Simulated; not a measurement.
# F6ZrV, PBE +U: a self-consistent calculation at fixed positions

Program: an electronic-structure code (development build), plane waves with its own PAW datasets. The cell matches entry 1532182 of the Crystallography Open Database, at 0.991 times its volume per atom.

## Input

Lengths are in Å, energies in eV and positions fractional. Keys for the starting density, mixing and convergence are left out.

```yaml
crystal:
  lattice:
    - [0.0, 4.047772, 4.047772]
    - [4.047772, 0.0, 4.047772]
    - [4.047772, 4.047772, 0.0]
  atoms:
    - { symbol: F, position: [0.24575, 0.75425, 0.24575], spin: 0.0 }
    - { symbol: F, position: [0.24575, 0.75425, 0.75425], spin: 0.0 }
    - { symbol: F, position: [0.75425, 0.24575, 0.75425], spin: 0.0 }
    - { symbol: F, position: [0.75425, 0.24575, 0.24575], spin: 0.0 }
    - { symbol: F, position: [0.24575, 0.24575, 0.75425], spin: 0.0 }
    - { symbol: F, position: [0.75425, 0.75425, 0.24575], spin: 0.0 }
    - { symbol: Zr, position: [0.0, 0.0, 0.0], spin: 0.0 }
    - { symbol: V, position: [0.5, 0.5, 0.5], spin: 2.0 }
kpoints:
  mp_grid: { grid: [4, 4, 4], shift: [0.0, 0.0, 0.0] }
magnetization:
  spin_polarized: true
scf:
  occupations: { method: fermi_dirac }
hamiltonian:
  pseudopotentials: { kind: paw }
  xc: pbe
  hubbard:
    projectors: all-electron-ortho-atomic
    sites: [{ species: V, l: d, u_eff: 4.96 }]
    double_counting: amf
basis:
  ecutwfc: 420
```

## Result

- Free energy: -11959.2814 eV per cell, -1494.9102 eV per atom (its zero depends on the PAW datasets)
- Energy extrapolated to zero smearing: -11959.2814 eV per cell
- Valence electrons: 67
- k-points at the start of the run: 36 (the crystal's symmetry wasn't imposed)
- Spin: collinear
- Total spin moment of the cell: about 1.0 μB

Electrons near each atom are the smooth valence density's integral over a sphere (radii in Å: F 0.96, Zr 1.40, V 1.40). The spheres may overlap, only waves up to 11 Å⁻¹ are summed, and the values aren't ionic charges. The spin moments are the program's own, from other spheres that don't overlap.

| Atom | Electrons | Spin moment, μB |
|---|---|---|
| F 1 | 6.77 | 0.00 |
| F 2 | 6.77 | 0.00 |
| F 3 | 6.77 | 0.00 |
| F 4 | 6.77 | 0.00 |
| F 5 | 6.77 | 0.02 |
| F 6 | 6.77 | 0.02 |
| Zr 7 | 10.64 | 0.01 |
| V 8 | 12.27 | 0.73 |

Eigenvalues of the Hubbard occupation matrices (spin up; spin down):

- V 8 3d: 0.03 0.09 0.10 0.99 0.99; 0.03 0.03 0.10 0.10 0.99

Long-wave Fourier components of the smooth valence density, as its integral over the cell times exp(-iG·r), in electrons:

| h k l | d, Å | Re | Im |
|---|---|---|---|
| 0 0 1 | 4.674 | -1.06 | 0.00 |
| 0 1 0 | 4.674 | -1.06 | 0.00 |
| 1 0 0 | 4.674 | -1.06 | 0.00 |
| 1 1 1 | 4.674 | -1.06 | 0.00 |
| 0 1 1 | 4.048 | 29.7 | 0.00 |
| 1 0 1 | 4.048 | 29.7 | 0.00 |
| 1 1 0 | 4.048 | 29.7 | 0.00 |
| 0 1 -1 | 2.862 | 2.91 | 0.00 |
| 1 0 -1 | 2.862 | 2.91 | 0.00 |
| 1 1 2 | 2.862 | 2.91 | 0.00 |
| 1 -1 0 | 2.862 | 2.91 | 0.00 |
| 1 2 1 | 2.862 | 2.91 | 0.00 |
| 2 1 1 | 2.862 | 2.91 | 0.00 |
| 0 1 2 | 2.441 | -2.90 | 0.00 |

This state isn't known to be the ground state.
